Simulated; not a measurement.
# Pr2Br7, a composed functional: a self-consistent calculation at fixed positions

Program: an electronic-structure code (development build), plane waves with its own PAW datasets. The cell is a crystal's, with a point defect. It was generated, and needn't be a real material.

## Input

Lengths are in Å, energies in eV and positions fractional. Keys for the starting density, mixing and convergence are left out.

```yaml
crystal:
  lattice:
    - [-4.801703, 4.638623, 4.098069]
    - [4.783065, -4.517938, 3.941811]
    - [4.553278, 4.269513, -3.962714]
  atoms:
    - { symbol: Pr, position: [0.155447, 0.914896, 0.292079] }
    - { symbol: Pr, position: [0.860097, 0.092305, 0.72437] }
    - { symbol: Br, position: [0.362104, 0.804876, 0.584126] }
    - { symbol: Br, position: [0.80695, 0.729228, 0.439313] }
    - { symbol: Br, position: [0.741784, 0.820001, 0.968558] }
    - { symbol: Br, position: [0.786657, 0.372024, 0.053921] }
    - { symbol: Br, position: [0.630353, 0.205952, 0.427844] }
    - { symbol: Br, position: [0.268226, 0.201654, 0.095839] }
    - { symbol: Br, position: [0.201412, 0.296179, 0.547301] }
kpoints:
  mp_grid: { grid: [3, 3, 3], shift: [0.5, 0.5, 0.5] }
magnetization:
  spin_polarized: false
scf:
  occupations: { method: cold, width: 0.0103 }
  lower_state_search: "off"
hamiltonian:
  pseudopotentials: { kind: paw }
  xc: { exchange: { slater: 0.55, b88: 0.45 }, correlation: lda }
basis:
  ecutwfc: 420
```

## Result

- Free energy: -33064.6652 eV per cell, -3673.8517 eV per atom (its zero depends on the PAW datasets)
- Energy extrapolated to zero smearing: -33064.6646 eV per cell
- Valence electrons: 75
- k-points at the start of the run: 14
- Spin: not polarised

Electrons near each atom are the smooth valence density's integral over a sphere (radii in Å: Pr 1.40, Br 1.40). The spheres may overlap, only waves up to 11 Å⁻¹ are summed, and the values aren't ionic charges.

| Atom | Electrons |
|---|---|
| Pr 1 | 10.30 |
| Pr 2 | 10.24 |
| Br 3 | 6.07 |
| Br 4 | 6.06 |
| Br 5 | 6.04 |
| Br 6 | 5.99 |
| Br 7 | 6.07 |
| Br 8 | 6.08 |
| Br 9 | 6.04 |

Long-wave Fourier components of the smooth valence density, as its integral over the cell times exp(-iG·r), in electrons:

| h k l | d, Å | Re | Im |
|---|---|---|---|
| 1 -1 0 | 6.619 | 6.70 | -2.79 |
| 0 0 1 | 6.269 | -9.49 | -3.93 |
| 1 0 -1 | 6.098 | 11.6 | 7.21 |
| 0 1 0 | 6.078 | 18.3 | -4.80 |
| 1 0 0 | 6.055 | 8.42 | 4.84 |
| 0 1 -1 | 5.876 | -7.66 | -4.33 |
| 1 -1 -1 | 4.663 | 26.1 | -0.24 |
| 1 -1 1 | 4.448 | -18.0 | -1.42 |
| 1 1 -1 | 4.019 | -0.44 | -4.87 |
| 2 -1 -1 | 3.767 | 0.69 | -4.33 |
| 1 -2 0 | 3.714 | -1.33 | -1.10 |
| 2 -1 0 | 3.698 | -0.17 | -2.32 |
| 0 1 1 | 3.626 | -0.55 | -1.87 |
| 1 -2 1 | 3.611 | -1.74 | -2.04 |

This state isn't known to be the ground state.
